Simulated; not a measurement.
# CrSe2Cu, PBE with spin-orbit coupling: a self-consistent calculation at fixed positions

Program: an electronic-structure code (development build), plane waves with its own PAW datasets. The cell is a crystal's, with a point defect. It was generated, and needn't be a real material.

## Input

Lengths are in Å, energies in eV and positions fractional. Keys for the starting density, mixing and convergence are left out.

```yaml
crystal:
  lattice:
    - [3.90708, -0.044506, -0.03647]
    - [-1.992083, 3.198233, 0.037674]
    - [-2.030667, 1.120474, 6.603302]
  atoms:
    - { symbol: Cr, position: [0.953345, 0.977205, 0.98516], spin: 3, spin_axis: [0.99989, -0.01139, -0.00933] }
    - { symbol: Se, position: [0.140848, 0.903579, 0.406823] }
    - { symbol: Se, position: [0.769334, 0.272961, 0.216474] }
    - { symbol: Cu, position: [0.261356, 0.813082, 0.778055], spin: 1, spin_axis: [0.99989, -0.01139, -0.00933] }
kpoints:
  mp_grid: { grid: [6, 6, 3], shift: [0.5, 0.5, 0.5] }
magnetization:
  noncollinear: true
  spin_orbit: true
scf:
  occupations: { method: fermi_dirac, width: 0.0424 }
hamiltonian:
  pseudopotentials: { kind: paw_fr }
  xc: pbe
basis:
  ecutwfc: 420
```

## Result

- Free energy: -20938.5891 eV per cell, -5234.6473 eV per atom (its zero depends on the PAW datasets)
- Energy extrapolated to zero smearing: -20938.5801 eV per cell
- Valence electrons: 65
- k-points at the start of the run: 108
- Spin: spinor wavefunctions
- Total spin moment of the cell: about (1.5, 2.9, 0.3) μB

Electrons near each atom are the smooth valence density's integral over a sphere (radii in Å: Cr 1.40, Se 1.40, Cu 1.40). The spheres may overlap, only waves up to 11 Å⁻¹ are summed, and the values aren't ionic charges. The spin moments are the program's own, under a smooth weight round each atom that overlaps its neighbours', so an atom can show some of a neighbour's spin and they needn't add up to the total.

| Atom | Electrons | Spin moment (x, y, z), μB |
|---|---|---|
| Cr 1 | 13.13 | 1.33, 2.56, 0.28 |
| Se 2 | 15.10 | 0.00, -0.01, 0.00 |
| Se 3 | 15.15 | -0.04, -0.07, -0.01 |
| Cu 4 | 18.37 | 0.04, 0.08, 0.01 |

Long-wave Fourier components of the smooth valence density, as the integral over the cell of the density times exp(-iG·r), in electrons:

| h k l | d, Å | Re | Im |
|---|---|---|---|
| 0 0 1 | 6.577 | 6.67 | -3.48 |
| 1 -1 -1 | 3.327 | 6.03 | 12.7 |
| 0 0 2 | 3.289 | -10.3 | 12.9 |
| 1 0 0 | 3.243 | 16.8 | -9.63 |
| 1 -1 0 | 3.161 | -14.8 | -14.7 |
| 1 0 -1 | 3.133 | -16.9 | 15.0 |
| 0 1 0 | 3.129 | 22.7 | 10.4 |
| 0 1 1 | 3.033 | -18.0 | -0.69 |
| 1 -1 -2 | 2.808 | 20.2 | -0.28 |
| 1 0 1 | 2.726 | 22.0 | 3.71 |
| 0 1 -1 | 2.656 | 21.3 | -6.10 |
| 1 0 -2 | 2.541 | -4.94 | -2.95 |
| 1 -1 1 | 2.531 | 1.77 | 5.75 |
| 0 1 2 | 2.488 | -5.81 | 11.4 |

This state isn't known to be the ground state.
